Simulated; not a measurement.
# ZrN, a composed functional: a self-consistent calculation at fixed positions

Program: an electronic-structure code (development build), plane waves with its own PAW datasets. The cell is strained, with displaced atoms. It was generated, and needn't be a real material.

## Input

Lengths are in Å, energies in eV and positions fractional. Keys for the starting density, mixing and convergence are left out.

```yaml
crystal:
  lattice:
    - [0.008771, 2.247925, 2.251536]
    - [2.275258, 0.002894, 2.257413]
    - [2.277723, 2.256267, 0.000429]
  atoms:
    - { symbol: Zr, position: [0.042068, 0.953062, 0.030887] }
    - { symbol: "N", position: [0.47826, 0.571639, 0.52772] }
kpoints:
  mp_grid: { grid: [4, 4, 4], shift: [0, 0, 0] }
magnetization:
  spin_polarized: false
scf:
  occupations: { method: fermi_dirac }
hamiltonian:
  pseudopotentials: { kind: paw }
  xc:
    exchange: pbe
    correlation: pbe
    exx: [{ coeff: 0.255, omega: 1.183 }, { coeff: 0.032 }]
basis:
  ecutwfc: 420
```

## Result

The hybrid ran on the mesh above. Its free energy and density were then corrected to a 7×7×7 mesh, by adding the change that a PBE run showed between the two meshes.

- Free energy: -4572.5732 eV per cell, -2286.2866 eV per atom (its zero depends on the PAW datasets)
- Valence electrons: 17
- k-points at the start of the run: 36
- Spin: not polarised

Electrons near each atom are the smooth valence density's integral over a sphere (radii in Å: Zr 1.40, N 1.02). The spheres may overlap, only waves up to 11 Å⁻¹ are summed, and the values aren't ionic charges.

| Atom | Electrons |
|---|---|
| Zr 1 | 10.62 |
| N 2 | 5.11 |

Long-wave Fourier components of the smooth valence density, as its integral over the cell times exp(-iG·r), in electrons:

| h k l | d, Å | Re | Im |
|---|---|---|---|
| 1 1 1 | 2.613 | 2.23 | 0.64 |
| 0 0 1 | 2.612 | 1.87 | -0.43 |
| 0 1 0 | 2.609 | 2.04 | 2.80 |
| 1 0 0 | 2.600 | 1.77 | -1.73 |
| 0 1 1 | 2.272 | 6.10 | -1.12 |
| 1 1 0 | 2.254 | 6.39 | -0.67 |
| 1 0 1 | 2.251 | 6.10 | -1.84 |
| 1 1 2 | 1.603 | 2.61 | -1.39 |
| 1 2 1 | 1.603 | 2.48 | -0.83 |
| 1 0 -1 | 1.598 | 2.91 | 0.28 |
| 1 -1 0 | 1.595 | 2.51 | -0.18 |
| 0 1 -1 | 1.595 | 2.76 | 0.45 |
| 2 1 1 | 1.591 | 2.74 | -1.14 |
| 1 2 2 | 1.371 | 0.65 | 0.59 |

This state isn't known to be the ground state.
